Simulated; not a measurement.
# BiLi, a composed functional: a self-consistent calculation at fixed positions

Program: an electronic-structure code (development build), plane waves with its own PAW datasets. The cell is a known structure type with other elements put in, at an estimated volume. It was generated, and needn't be a real material.

## Input

Lengths are in Å, energies in eV and positions fractional. Keys for the starting density, mixing and convergence are left out.

```yaml
crystal:
  lattice:
    - [3.525181, 0.0, 0.0]
    - [0.0, 3.525181, 0.0]
    - [0.0, 0.0, 3.525181]
  atoms:
    - { symbol: Bi, position: [0.0, 0.0, 0.0] }
    - { symbol: Li, position: [0.5, 0.5, 0.5] }
kpoints:
  mp_grid: { grid: [5, 5, 5], shift: [0.5, 0.5, 0.5] }
magnetization:
  spin_polarized: false
scf:
  occupations: { method: fermi_dirac }
  lower_state_search: "off"
hamiltonian:
  pseudopotentials: { kind: paw }
  xc: { exchange: { rpbe: 0.29, b88: 0.71 }, correlation: lyp }
basis:
  ecutwfc: 420
```

## Result

- Free energy: -12622.6089 eV per cell, -6311.3044 eV per atom (its zero depends on the PAW datasets)
- Energy extrapolated to zero smearing: -12622.6013 eV per cell
- Valence electrons: 18
- k-points at the start of the run: 10
- Spin: not polarised

Electrons near each atom are the smooth valence density's integral over a sphere (radii in Å: Bi 1.40, Li 1.40). The spheres may overlap, only waves up to 11 Å⁻¹ are summed, and the values aren't ionic charges.

| Atom | Electrons |
|---|---|
| Bi 1 | 12.92 |
| Li 2 | 2.63 |

Long-wave Fourier components of the smooth valence density, as its integral over the cell times exp(-iG·r), in electrons:

| h k l | d, Å | Re | Im |
|---|---|---|---|
| 0 0 1 | 3.525 | 7.28 | 0.00 |
| 0 1 0 | 3.525 | 7.28 | 0.00 |
| 1 0 0 | 3.525 | 7.28 | 0.00 |
| 0 1 1 | 2.493 | 7.89 | 0.00 |
| 0 1 -1 | 2.493 | 7.89 | 0.00 |
| 1 0 1 | 2.493 | 7.89 | 0.00 |
| 1 0 -1 | 2.493 | 7.89 | 0.00 |
| 1 1 0 | 2.493 | 7.89 | 0.00 |
| 1 -1 0 | 2.493 | 7.89 | 0.00 |
| 1 1 1 | 2.035 | 2.96 | 0.00 |
| 1 1 -1 | 2.035 | 2.96 | 0.00 |
| 1 -1 1 | 2.035 | 2.96 | 0.00 |
| 1 -1 -1 | 2.035 | 2.96 | 0.00 |
| 0 0 2 | 1.763 | 4.73 | 0.00 |

This state isn't known to be the ground state.
